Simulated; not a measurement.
# Cr8Ti4, PBE: a self-consistent calculation at fixed positions

Program: an electronic-structure code (development build), plane waves with its own PAW datasets. The cell is strained, with displaced atoms. It was generated, and needn't be a real material.

## Input

Lengths are in Å, energies in eV and positions fractional. Keys for the starting density, mixing and convergence are left out.

```yaml
crystal:
  lattice:
    - [4.957335, -0.000149, -0.017804]
    - [-2.478797, 4.254764, 0.237539]
    - [-0.028897, 0.428502, 7.996591]
  atoms:
    - { symbol: Cr, position: [0.842123, 0.66639, 0.249319] }
    - { symbol: Cr, position: [0.15957, 0.836718, 0.758175] }
    - { symbol: Cr, position: [0.340889, 0.176162, 0.255464] }
    - { symbol: Cr, position: [0.165113, 0.316266, 0.751511] }
    - { symbol: Cr, position: [0.839789, 0.17716, 0.251958] }
    - { symbol: Cr, position: [0.662229, 0.827324, 0.749717] }
    - { symbol: Cr, position: [0.986271, 0.997544, 0.003882] }
    - { symbol: Cr, position: [0.985728, 0.98132, 0.496417] }
    - { symbol: Ti, position: [0.342892, 0.672719, 0.064122] }
    - { symbol: Ti, position: [0.641827, 0.319441, 0.557041] }
    - { symbol: Ti, position: [0.346926, 0.680781, 0.432639] }
    - { symbol: Ti, position: [0.668146, 0.312431, 0.931399] }
kpoints:
  mp_grid: { grid: [4, 4, 3], shift: [0.0, 0.0, 0.0] }
magnetization:
  spin_polarized: false
scf:
  occupations: { method: fermi_dirac }
  lower_state_search: "off"
hamiltonian:
  pseudopotentials: { kind: paw }
  xc: pbe
basis:
  ecutwfc: 420
```

## Result

- Free energy: -37021.0112 eV per cell, -3085.0843 eV per atom (its zero depends on the PAW datasets)
- Energy extrapolated to zero smearing: -37020.8411 eV per cell
- Valence electrons: 160
- k-points at the start of the run: 26
- Spin: not polarised

Electrons near each atom are the smooth valence density's integral over a sphere (radii in Å: Cr 1.40, Ti 1.40). The spheres may overlap, only waves up to 11 Å⁻¹ are summed, and the values aren't ionic charges.

| Atom | Electrons |
|---|---|
| Cr 1 | 13.89 |
| Cr 2 | 13.83 |
| Cr 3 | 13.83 |
| Cr 4 | 13.84 |
| Cr 5 | 13.87 |
| Cr 6 | 13.82 |
| Cr 7 | 13.89 |
| Cr 8 | 13.86 |
| Ti 9 | 10.91 |
| Ti 10 | 10.91 |
| Ti 11 | 10.91 |
| Ti 12 | 10.91 |

Long-wave Fourier components of the smooth valence density, as its integral over the cell times exp(-iG·r), in electrons:

| h k l | d, Å | Re | Im |
|---|---|---|---|
| 0 0 1 | 7.962 | 0.00 | -1.01 |
| 1 0 0 | 4.280 | 14.1 | 1.82 |
| 1 -1 0 | 4.278 | 16.3 | -0.39 |
| 0 1 0 | 4.236 | 18.0 | -0.01 |
| 0 0 2 | 3.981 | -19.6 | 3.36 |
| 0 1 1 | 3.918 | -6.53 | 1.75 |
| 1 -1 -1 | 3.867 | 5.06 | 0.43 |
| 1 0 1 | 3.847 | 9.01 | -0.51 |
| 1 0 -1 | 3.697 | -5.18 | 0.50 |
| 1 -1 1 | 3.677 | -7.87 | 3.63 |
| 0 1 -1 | 3.584 | 6.53 | -2.21 |
| 0 1 2 | 3.070 | 1.79 | 2.62 |
| 1 -1 -2 | 3.006 | -2.71 | 3.17 |
| 1 0 2 | 2.987 | -2.17 | 2.32 |

This state isn't known to be the ground state.
